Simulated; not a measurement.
# La2Pd4Si4, PBE: a self-consistent calculation at fixed positions

Program: an electronic-structure code (development build), plane waves with its own PAW datasets. The cell is a crystal's, with a point defect. It was generated, and needn't be a real material.

## Input

Lengths are in Å, energies in eV and positions fractional. Keys for the starting density, mixing and convergence are left out.

```yaml
crystal:
  lattice:
    - [-2.112115, 2.11609, 4.96169]
    - [4.208044, 0.006807, -0.009796]
    - [2.125729, 6.347126, -4.955403]
  atoms:
    - { symbol: La, position: [0.024292, 0.026257, 0.021195] }
    - { symbol: La, position: [0.523145, 0.922192, 0.508235] }
    - { symbol: Pd, position: [0.133703, 0.373517, 0.324193] }
    - { symbol: Si, position: [0.608079, 0.342698, 0.828885] }
    - { symbol: Si, position: [0.409483, 0.630211, 0.206377] }
    - { symbol: Si, position: [0.894886, 0.639822, 0.699629] }
    - { symbol: Pd, position: [0.083658, 0.23314, 0.602024] }
    - { symbol: Pd, position: [0.647689, 0.284872, 0.137184] }
    - { symbol: Si, position: [0.348041, 0.748576, 0.855971] }
    - { symbol: Pd, position: [0.786124, 0.709436, 0.378928] }
kpoints:
  mp_grid: { grid: [4, 5, 3], shift: [0.5, 0.0, 0.0] }
magnetization:
  spin_polarized: false
scf:
  occupations: { method: fermi_dirac }
  lower_state_search: "off"
hamiltonian:
  pseudopotentials: { kind: paw }
  xc: pbe
basis:
  ecutwfc: 420
```

## Result

- Free energy: -42937.7849 eV per cell, -4293.7785 eV per atom (its zero depends on the PAW datasets)
- Energy extrapolated to zero smearing: -42937.7110 eV per cell
- Valence electrons: 110
- k-points at the start of the run: 30
- Spin: not polarised

Electrons near each atom are the smooth valence density's integral over a sphere (radii in Å: La 1.40, Pd 1.40, Si 1.40). The spheres may overlap, only waves up to 11 Å⁻¹ are summed, and the values aren't ionic charges.

| Atom | Electrons |
|---|---|
| La 1 | 8.28 |
| La 2 | 8.47 |
| Pd 3 | 17.93 |
| Si 4 | 3.71 |
| Si 5 | 4.68 |
| Si 6 | 3.94 |
| Pd 7 | 17.57 |
| Pd 8 | 17.46 |
| Si 9 | 3.30 |
| Pd 10 | 17.70 |

Long-wave Fourier components of the smooth valence density, as the integral over the cell of the density times exp(-iG·r), in electrons:

| h k l | d, Å | Re | Im |
|---|---|---|---|
| 0 0 1 | 7.779 | -18.8 | -24.5 |
| 1 0 0 | 5.212 | 14.1 | 7.89 |
| 1 0 -1 | 4.955 | -23.1 | 1.67 |
| 1 0 1 | 3.894 | -1.67 | 7.72 |
| 0 0 2 | 3.890 | 1.02 | -2.92 |
| 1 -1 -1 | 3.880 | -9.71 | -19.5 |
| 0 1 0 | 3.867 | -7.43 | -18.7 |
| 0 1 1 | 3.704 | 1.72 | 6.45 |
| 1 -1 0 | 3.700 | 11.7 | 10.4 |
| 1 0 -2 | 3.588 | 0.67 | -1.32 |
| 1 -1 -2 | 3.281 | 7.62 | -10.6 |
| 0 1 -1 | 3.263 | 5.14 | -17.3 |
| 0 1 2 | 2.989 | -12.0 | -5.26 |
| 1 -1 1 | 2.979 | -14.9 | -16.0 |

This state isn't known to be the ground state.
